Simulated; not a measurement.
# Fe2Sb2, PBE +U: a self-consistent calculation at fixed positions

Program: an electronic-structure code (development build), plane waves with its own PAW datasets. The cell is a known structure type with other elements put in, at an estimated volume. It was generated, and needn't be a real material.

## Input

Lengths are in Å, energies in eV and positions fractional. Keys for the starting density, mixing and convergence are left out.

```yaml
crystal:
  lattice:
    - [2.73414406, 2.73414406, 0.0]
    - [-2.73414406, 2.73414406, 0.0]
    - [0.0, 0.0, 5.46828811]
  atoms:
    - { symbol: Fe, position: [0.0, 0.0, 0.0], spin: 5.0 }
    - { symbol: Fe, position: [0.5, 0.5, 0.5], spin: 5.0 }
    - { symbol: Sb, position: [0.0, 0.0, 0.5] }
    - { symbol: Sb, position: [0.5, 0.5, 0.0] }
kpoints:
  mp_grid: { grid: [5, 5, 4], shift: [0.5, 0.5, 0.0] }
magnetization:
  spin_polarized: true
scf:
  occupations: { method: fermi_dirac, width: 0.0724 }
hamiltonian:
  pseudopotentials: { kind: paw }
  xc: pbe
  hubbard:
    projectors: all-electron-ortho-atomic
    sites: [{ species: Fe, l: d, u_eff: 5.74 }]
basis:
  ecutwfc: 420
```

## Result

- Free energy: -21923.6717 eV per cell, -5480.9179 eV per atom (its zero depends on the PAW datasets)
- Energy extrapolated to zero smearing: -21923.6595 eV per cell
- Valence electrons: 62
- k-points at the start of the run: 51 (the crystal's symmetry wasn't imposed)
- Spin: collinear
- Total spin moment of the cell: about 6.6 μB

Electrons near each atom are the smooth valence density's integral over a sphere (radii in Å: Fe 1.40, Sb 1.40). The spheres may overlap, only waves up to 11 Å⁻¹ are summed, and the values aren't ionic charges. The spin moments are the program's own, from other spheres that don't overlap.

| Atom | Electrons | Spin moment, μB |
|---|---|---|
| Fe 1 | 15.31 | 3.36 |
| Fe 2 | 15.39 | 3.06 |
| Sb 3 | 13.22 | -0.05 |
| Sb 4 | 13.24 | -0.06 |

Long-wave Fourier components of the smooth valence density, as its integral over the cell times exp(-iG·r), in electrons:

| h k l | d, Å | Re | Im |
|---|---|---|---|
| 0 1 0 | 3.867 | -0.03 | 0.00 |
| 1 0 0 | 3.867 | -0.03 | 0.00 |
| 0 1 1 | 3.157 | 4.87 | 0.00 |
| 0 1 -1 | 3.157 | 4.87 | 0.00 |
| 1 0 1 | 3.157 | 4.87 | 0.00 |
| 1 0 -1 | 3.157 | 4.87 | 0.00 |
| 1 1 0 | 2.734 | 37.8 | 0.00 |
| 1 -1 0 | 2.734 | 37.9 | 0.00 |
| 0 0 2 | 2.734 | 37.8 | 0.00 |
| 1 1 1 | 2.446 | -0.13 | 0.00 |
| 1 1 -1 | 2.446 | -0.13 | 0.00 |
| 0 1 2 | 2.232 | -0.12 | 0.00 |
| 0 1 -2 | 2.232 | -0.12 | 0.00 |
| 1 0 2 | 2.232 | -0.12 | 0.00 |

This state isn't known to be the ground state.
